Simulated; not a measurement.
# Nd2Cu2Si2, PBE: a self-consistent calculation at fixed positions

Program: an electronic-structure code (development build), plane waves with its own PAW datasets. The cell is strained, with displaced atoms. It was generated, and needn't be a real material.

## Input

Lengths are in Å, energies in eV and positions fractional. Keys for the starting density, mixing and convergence are left out.

```yaml
crystal:
  lattice:
    - [4.305268, 0.030661, 0.029772]
    - [-2.12608, 3.668629, -0.034526]
    - [0.055315, -0.042136, 7.923657]
  atoms:
    - { symbol: Nd, position: [0.991489, 0.001601, 0.996161], spin: 1.61 }
    - { symbol: Nd, position: [0.993257, 0.96802, 0.483141], spin: -1.61 }
    - { symbol: Cu, position: [0.326925, 0.655174, 0.245517], spin: 0.0 }
    - { symbol: Cu, position: [0.661119, 0.321739, 0.750825], spin: 0.0 }
    - { symbol: Si, position: [0.339397, 0.67327, 0.741401] }
    - { symbol: Si, position: [0.650494, 0.34618, 0.263664] }
kpoints:
  mp_grid: { grid: [5, 5, 3], shift: [0.0, 0.0, 0.5] }
magnetization:
  spin_polarized: true
scf:
  occupations: { method: fermi_dirac, width: 0.0107 }
  lower_state_search: "off"
hamiltonian:
  pseudopotentials: { kind: paw }
  xc: pbe
basis:
  ecutwfc: 420
```

## Result

- Free energy: -29187.0656 eV per cell, -4864.5109 eV per atom (its zero depends on the PAW datasets)
- Valence electrons: 74
- Spin: collinear
- Total spin moment of the cell: about 0.1 μB

Electrons near each atom are the smooth valence density's integral over a sphere (radii in Å: Nd 1.40, Cu 1.40, Si 1.40). The spheres may overlap, only waves up to 11 Å⁻¹ are summed, and the values aren't ionic charges. The spin moments are the program's own, from other spheres that don't overlap.

| Atom | Electrons | Spin moment, μB |
|---|---|---|
| Nd 1 | 11.52 | 3.22 |
| Nd 2 | 11.55 | -3.13 |
| Cu 3 | 18.64 | 0.00 |
| Cu 4 | 18.59 | 0.00 |
| Si 5 | 3.35 | 0.00 |
| Si 6 | 3.43 | 0.00 |

Long-wave Fourier components of the smooth valence density, as its integral over the cell times exp(-iG·r), in electrons:

| h k l | d, Å | Re | Im |
|---|---|---|---|
| 0 0 1 | 7.923 | 0.18 | -0.98 |
| 0 0 2 | 3.961 | -19.0 | 1.70 |
| 1 0 0 | 3.740 | -1.31 | 0.14 |
| 1 -1 0 | 3.693 | -1.11 | -0.39 |
| 0 1 0 | 3.683 | -1.41 | 0.53 |
| 1 0 1 | 3.391 | -24.1 | -1.82 |
| 1 0 -1 | 3.374 | 23.9 | 1.25 |
| 1 -1 1 | 3.370 | 23.5 | 0.23 |
| 0 1 -1 | 3.354 | -24.0 | -2.72 |
| 0 1 1 | 3.326 | 24.0 | 0.27 |
| 1 -1 -1 | 3.325 | -23.6 | 3.78 |
| 1 0 2 | 2.729 | 25.0 | 2.81 |
| 1 -1 2 | 2.725 | 27.1 | 0.85 |
| 0 1 -2 | 2.712 | 25.0 | 0.25 |

This state isn't known to be the ground state. An open f shell has many self-consistent states, and a run often ends in a higher one.
